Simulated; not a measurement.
# Sb2Li2C2, a composed functional: a self-consistent calculation at fixed positions

Program: an electronic-structure code (development build), plane waves with its own PAW datasets. The cell is a known structure type with other elements put in, then strained and with its atoms displaced. It was generated, and needn't be a real material.

## Input

Lengths are in Å, energies in eV and positions fractional. Keys for the starting density, mixing and convergence are left out.

```yaml
crystal:
  lattice:
    - [3.82363, 0.001323, -0.001273]
    - [0.001323, 3.825307, -9.0e-06]
    - [-0.002112, -1.4e-05, 6.334107]
  atoms:
    - { symbol: Sb, position: [0.948305, 0.526827, 0.787332] }
    - { symbol: Sb, position: [0.546465, 0.02834, 0.241365] }
    - { symbol: Li, position: [0.984446, 0.517937, 0.327444] }
    - { symbol: Li, position: [0.488454, 0.017387, 0.656386] }
    - { symbol: C, position: [0.96288, 0.959044, 0.010398] }
    - { symbol: C, position: [0.532899, 0.490401, 0.992142] }
kpoints:
  mp_grid: { grid: [5, 5, 3], shift: [0.5, 0.5, 0.5] }
magnetization:
  spin_polarized: false
scf:
  occupations: { method: fermi_dirac }
  lower_state_search: "off"
hamiltonian:
  pseudopotentials: { kind: paw }
  xc:
    exchange: { pbe: { weight: 1.0, kappa: 0.7, mu: 0.1354 } }
    correlation: pbe
basis:
  ecutwfc: 420
```

## Result

- Free energy: -13708.3388 eV per cell, -2284.7231 eV per atom (its zero depends on the PAW datasets)
- Energy extrapolated to zero smearing: -13708.2941 eV per cell
- Valence electrons: 44
- k-points at the start of the run: 38
- Spin: not polarised

Electrons near each atom are the smooth valence density's integral over a sphere (radii in Å: Sb 1.40, Li 1.40, C 1.06). The spheres may overlap, only waves up to 11 Å⁻¹ are summed, and the values aren't ionic charges.

| Atom | Electrons |
|---|---|
| Sb 1 | 13.38 |
| Sb 2 | 13.25 |
| Li 3 | 2.83 |
| Li 4 | 2.77 |
| C 5 | 3.50 |
| C 6 | 3.51 |

Long-wave Fourier components of the smooth valence density, as its integral over the cell times exp(-iG·r), in electrons:

| h k l | d, Å | Re | Im |
|---|---|---|---|
| 0 0 1 | 6.334 | 8.19 | -0.56 |
| 0 1 0 | 3.825 | -0.11 | 0.46 |
| 1 0 0 | 3.824 | -0.13 | 7.68 |
| 0 1 -1 | 3.275 | 0.89 | 16.2 |
| 0 1 1 | 3.275 | -4.71 | -14.7 |
| 1 0 -1 | 3.274 | 1.67 | -12.4 |
| 1 0 1 | 3.272 | 1.82 | 16.1 |
| 0 0 2 | 3.167 | -14.3 | 2.97 |
| 1 1 0 | 2.705 | -14.8 | 3.12 |
| 1 -1 0 | 2.703 | -14.5 | -4.15 |
| 1 1 -1 | 2.488 | -1.52 | 0.95 |
| 1 1 1 | 2.487 | 7.47 | -0.07 |
| 1 -1 -1 | 2.487 | -0.96 | -2.02 |
| 1 -1 1 | 2.486 | 7.43 | 0.10 |

This state isn't known to be the ground state.
